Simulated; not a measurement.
# In2Br6, LDA: a self-consistent calculation at fixed positions

Program: an electronic-structure code (development build), plane waves with its own PAW datasets. The cell is a known structure type with other elements put in, then strained and with its atoms displaced. It was generated, and needn't be a real material.

## Input

Lengths are in Å, energies in eV and positions fractional. Keys for the starting density, mixing and convergence are left out.

```yaml
crystal:
  lattice:
    - [7.772133, -0.111809, 0.065673]
    - [-3.982896, 6.833247, -0.046723]
    - [0.037713, -0.009208, 4.456961]
  atoms:
    - { symbol: In, position: [0.322152, 0.658153, 0.223807] }
    - { symbol: In, position: [0.673811, 0.340361, 0.76894] }
    - { symbol: Br, position: [0.376638, 0.293104, 0.242982] }
    - { symbol: Br, position: [0.082061, 0.375833, 0.732014] }
    - { symbol: Br, position: [0.684731, 0.056593, 0.228716] }
    - { symbol: Br, position: [0.646515, 0.727503, 0.772251] }
    - { symbol: Br, position: [0.90664, 0.617245, 0.21514] }
    - { symbol: Br, position: [0.297628, 0.910629, 0.735966] }
kpoints:
  mp_grid: { grid: [3, 3, 4], shift: [0.0, 0.0, 0.5] }
magnetization:
  spin_polarized: false
scf:
  occupations: { method: gaussian, width: 0.022 }
  lower_state_search: "off"
hamiltonian:
  pseudopotentials: { kind: paw }
  xc: lda
basis:
  ecutwfc: 420
```

## Result

- Free energy: -27080.2483 eV per cell, -3385.0310 eV per atom (its zero depends on the PAW datasets)
- Energy extrapolated to zero smearing: -27080.2483 eV per cell
- Valence electrons: 68
- k-points at the start of the run: 18
- Spin: not polarised

Electrons near each atom are the smooth valence density's integral over a sphere (radii in Å: In 1.40, Br 1.40). The spheres may overlap, only waves up to 11 Å⁻¹ are summed, and the values aren't ionic charges.

| Atom | Electrons |
|---|---|
| In 1 | 11.07 |
| In 2 | 11.08 |
| Br 3 | 5.93 |
| Br 4 | 5.94 |
| Br 5 | 5.95 |
| Br 6 | 5.94 |
| Br 7 | 5.95 |
| Br 8 | 5.95 |

Long-wave Fourier components of the smooth valence density, as the integral over the cell of the density times exp(-iG·r), in electrons:

| h k l | d, Å | Re | Im |
|---|---|---|---|
| 1 -1 0 | 6.825 | -12.7 | 0.19 |
| 0 1 0 | 6.775 | -12.6 | 1.01 |
| 1 0 0 | 6.658 | -11.9 | 0.57 |
| 0 0 1 | 4.457 | 4.31 | 0.15 |
| 1 -2 0 | 3.954 | 8.82 | 1.45 |
| 2 -1 0 | 3.885 | 9.28 | 1.10 |
| 1 1 0 | 3.857 | 5.89 | 0.61 |
| 1 -1 1 | 3.760 | 8.10 | -0.46 |
| 0 1 -1 | 3.730 | -10.3 | 0.95 |
| 1 0 1 | 3.725 | -11.2 | 2.27 |
| 0 1 1 | 3.717 | 7.10 | 1.47 |
| 1 -1 -1 | 3.703 | -9.67 | 0.15 |
| 1 0 -1 | 3.682 | 8.52 | 0.61 |
| 2 -2 0 | 3.412 | -9.88 | -0.38 |

This state isn't known to be the ground state.
